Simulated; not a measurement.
# C2Y, PBE0: a self-consistent calculation at fixed positions

Program: an electronic-structure code (development build), plane waves with its own PAW datasets. The cell is a known structure type with other elements put in, at an estimated volume. It was generated, and needn't be a real material.

## Input

Lengths are in Å, energies in eV and positions fractional. Keys for the starting density, mixing and convergence are left out.

```yaml
crystal:
  lattice:
    - [0.0, 3.712005, 0.0]
    - [3.712005, 0.0, 0.0]
    - [1.856003, 1.856003, -3.104675]
  atoms:
    - { symbol: C, position: [0.399, 0.399, 0.202] }
    - { symbol: C, position: [0.601, 0.601, 0.798] }
    - { symbol: "Y", position: [0.0, 0.0, 0.0] }
kpoints:
  mp_grid: { grid: [3, 3, 4], shift: [0, 0, 0] }
magnetization:
  spin_polarized: false
scf:
  occupations: { method: cold, width: 0.1054 }
hamiltonian:
  pseudopotentials: { kind: paw }
  xc: pbe0
basis:
  ecutwfc: 420
```

## Result

The hybrid ran on the mesh above. Its free energy and density were then corrected to a 6×6×6 mesh, by adding the change that a PBE run showed between the two meshes.

- Free energy: -4353.4639 eV per cell, -1451.1546 eV per atom (its zero depends on the PAW datasets)
- Valence electrons: 19
- k-points at the start of the run: 14
- Spin: not polarised

Electrons near each atom are the smooth valence density's integral over a sphere (radii in Å: C 1.06, Y 1.40). The spheres may overlap, only waves up to 11 Å⁻¹ are summed, and the values aren't ionic charges.

| Atom | Electrons |
|---|---|
| C 1 | 4.33 |
| C 2 | 4.33 |
| Y 3 | 8.85 |

Long-wave Fourier components of the smooth valence density, as its integral over the cell times exp(-iG·r), in electrons:

| h k l | d, Å | Re | Im |
|---|---|---|---|
| 0 1 1 | 3.186 | 1.53 | 0.00 |
| 1 0 0 | 3.186 | 1.53 | 0.00 |
| 1 0 1 | 3.186 | 1.53 | 0.00 |
| 0 1 0 | 3.186 | 1.53 | 0.00 |
| 0 0 1 | 3.105 | 6.62 | 0.00 |
| 1 1 1 | 2.625 | 8.58 | 0.00 |
| 1 -1 0 | 2.625 | 8.58 | 0.00 |
| 1 1 2 | 2.004 | 3.58 | 0.00 |
| 1 -1 -1 | 2.004 | 3.58 | 0.00 |
| 1 1 0 | 2.004 | 3.57 | 0.00 |
| 1 -1 1 | 2.004 | 3.58 | 0.00 |
| 0 2 1 | 1.856 | 4.48 | 0.00 |
| 2 0 1 | 1.856 | 4.48 | 0.00 |
| 0 1 2 | 1.808 | 2.72 | 0.00 |

This state isn't known to be the ground state.
